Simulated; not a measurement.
# S4Bi4Cl4, r2SCAN: a self-consistent calculation at fixed positions

Program: an electronic-structure code (development build), plane waves with its own PAW datasets. The cell is a slab in vacuum. It was generated, and needn't be a real material.

## Input

Lengths are in Å, energies in eV and positions fractional. Keys for the starting density, mixing and convergence are left out.

```yaml
crystal:
  lattice:
    - [3.869108, 0.0, 0.0]
    - [0.363225, -7.815469, 0.0]
    - [0.0, 0.0, 25.8581425]
  atoms:
    - { symbol: S, position: [0.267742, 0.80557, 0.38453353] }
    - { symbol: S, position: [0.636426, 0.696666, 0.59243222] }
    - { symbol: S, position: [0.195906, 0.338963, 0.61928909] }
    - { symbol: S, position: [0.685409, 0.207642, 0.42996234] }
    - { symbol: Bi, position: [0.303352, 0.136748, 0.34652952] }
    - { symbol: Bi, position: [0.649721, 0.367264, 0.54443771] }
    - { symbol: Bi, position: [0.072739, 0.630685, 0.65752823] }
    - { symbol: Bi, position: [0.693981, 0.870547, 0.46344266] }
    - { symbol: Cl, position: [0.185206, 0.518903, 0.48816346] }
    - { symbol: Cl, position: [0.705848, 0.039205, 0.67128343] }
    - { symbol: Cl, position: [0.180046, 0.017954, 0.52597383] }
    - { symbol: Cl, position: [0.749186, 0.459566, 0.32871657] }
kpoints:
  mp_grid: { grid: [5, 3, 1], shift: [0.5, 0.5, 0.0] }
magnetization:
  spin_polarized: false
scf:
  occupations: { method: fermi_dirac }
  lower_state_search: "off"
hamiltonian:
  pseudopotentials: { kind: paw }
  xc: r2scan
efield:
  axis: 3
  dipole_correction: true
basis:
  ecutwfc: 500
```

## Result

- Free energy: -57606.0815 eV per cell, -4800.5068 eV per atom (its zero depends on the PAW datasets)
- Energy extrapolated to zero smearing: -57606.0405 eV per cell
- Valence electrons: 112
- k-points at the start of the run: 8
- Spin: not polarised

Electrons near each atom are the smooth valence density's integral over a sphere (radii in Å: S 1.32, Bi 1.40, Cl 1.28). The spheres may overlap, only waves up to 11 Å⁻¹ are summed, and the values aren't ionic charges.

| Atom | Electrons |
|---|---|
| S 1 | 5.15 |
| S 2 | 5.28 |
| S 3 | 5.31 |
| S 4 | 5.14 |
| Bi 5 | 12.51 |
| Bi 6 | 12.62 |
| Bi 7 | 12.73 |
| Bi 8 | 12.57 |
| Cl 9 | 6.25 |
| Cl 10 | 6.08 |
| Cl 11 | 6.21 |
| Cl 12 | 6.09 |

Long-wave Fourier components of the smooth valence density, as the integral over the cell of the density times exp(-iG·r), in electrons:

| h k l | d, Å | Re | Im |
|---|---|---|---|
| 0 0 1 | 25.858 | -84.7 | 2.38 |
| 0 0 2 | 12.929 | 26.8 | -2.99 |
| 0 0 3 | 8.619 | 14.2 | 1.84 |
| 0 1 0 | 7.816 | -1.41 | -3.34 |
| 0 1 1 | 7.481 | -8.96 | -8.86 |
| 0 1 -1 | 7.481 | 10.2 | 12.7 |
| 0 1 2 | 6.688 | 8.26 | 18.8 |
| 0 1 -2 | 6.688 | -6.15 | -17.2 |
| 0 0 4 | 6.465 | -13.7 | -0.44 |
| 0 1 3 | 5.790 | 4.64 | -20.2 |
| 0 1 -3 | 5.790 | -8.87 | 16.1 |
| 0 0 5 | 5.172 | -11.5 | -0.03 |
| 0 1 4 | 4.981 | -18.6 | 11.7 |
| 0 1 -4 | 4.981 | 22.3 | -9.91 |

This state isn't known to be the ground state.
